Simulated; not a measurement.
# Pt4Bi4, PBE: a self-consistent calculation at fixed positions

Program: an electronic-structure code (development build), plane waves with its own PAW datasets. The cell is disordered. It was generated, and needn't be a real material.

## Input

Lengths are in Å, energies in eV and positions fractional. Keys for the starting density, mixing and convergence are left out.

```yaml
crystal:
  lattice:
    - [5.307137, -0.165318, 0.542063]
    - [0.677803, 5.59269, -0.129416]
    - [-0.721234, 0.622416, 6.708017]
  atoms:
    - { symbol: Pt, position: [0.515154, 0.758081, 0.943584] }
    - { symbol: Pt, position: [0.551355, 0.923539, 0.494849] }
    - { symbol: Pt, position: [0.561757, 0.468683, 0.312204] }
    - { symbol: Pt, position: [0.194967, 0.204915, 0.089085] }
    - { symbol: Bi, position: [0.68907, 0.246875, 0.893632] }
    - { symbol: Bi, position: [0.033614, 0.767457, 0.30192] }
    - { symbol: Bi, position: [0.101794, 0.273722, 0.517185] }
    - { symbol: Bi, position: [0.00851, 0.809231, 0.750103] }
kpoints:
  mp_grid: { grid: [4, 3, 3], shift: [0.5, 0.0, 0.5] }
magnetization:
  spin_polarized: false
scf:
  occupations: { method: fermi_dirac }
  lower_state_search: "off"
hamiltonian:
  pseudopotentials: { kind: paw }
  xc: pbe
basis:
  ecutwfc: 420
```

## Result

- Free energy: -99676.1484 eV per cell, -12459.5186 eV per atom (its zero depends on the PAW datasets)
- Energy extrapolated to zero smearing: -99676.0494 eV per cell
- Valence electrons: 132
- k-points at the start of the run: 18
- Spin: not polarised

Electrons near each atom are the smooth valence density's integral over a sphere (radii in Å: Pt 1.40, Bi 1.40). The spheres may overlap, only waves up to 11 Å⁻¹ are summed, and the values aren't ionic charges.

| Atom | Electrons |
|---|---|
| Pt 1 | 16.75 |
| Pt 2 | 16.73 |
| Pt 3 | 16.70 |
| Pt 4 | 16.73 |
| Bi 5 | 12.72 |
| Bi 6 | 12.73 |
| Bi 7 | 12.79 |
| Bi 8 | 12.79 |

Long-wave Fourier components of the smooth valence density, as its integral over the cell times exp(-iG·r), in electrons:

| h k l | d, Å | Re | Im |
|---|---|---|---|
| 0 0 1 | 6.764 | -0.27 | -8.43 |
| 0 1 0 | 5.605 | 7.81 | 3.97 |
| 1 0 0 | 5.317 | -10.1 | -1.46 |
| 0 1 1 | 4.441 | -8.41 | 8.29 |
| 1 0 -1 | 4.207 | 3.61 | -5.85 |
| 0 1 -1 | 4.201 | 4.66 | -17.8 |
| 1 0 1 | 4.154 | -14.7 | 2.52 |
| 1 1 0 | 4.037 | -3.41 | -10.3 |
| 1 -1 0 | 3.700 | 12.7 | 2.32 |
| 1 1 1 | 3.515 | 6.02 | -8.97 |
| 1 1 -1 | 3.421 | 12.7 | -7.69 |
| 0 0 2 | 3.382 | 12.6 | 18.3 |
| 1 -1 -1 | 3.311 | 13.1 | 14.3 |
| 1 -1 1 | 3.184 | -3.34 | -16.9 |

This state isn't known to be the ground state.
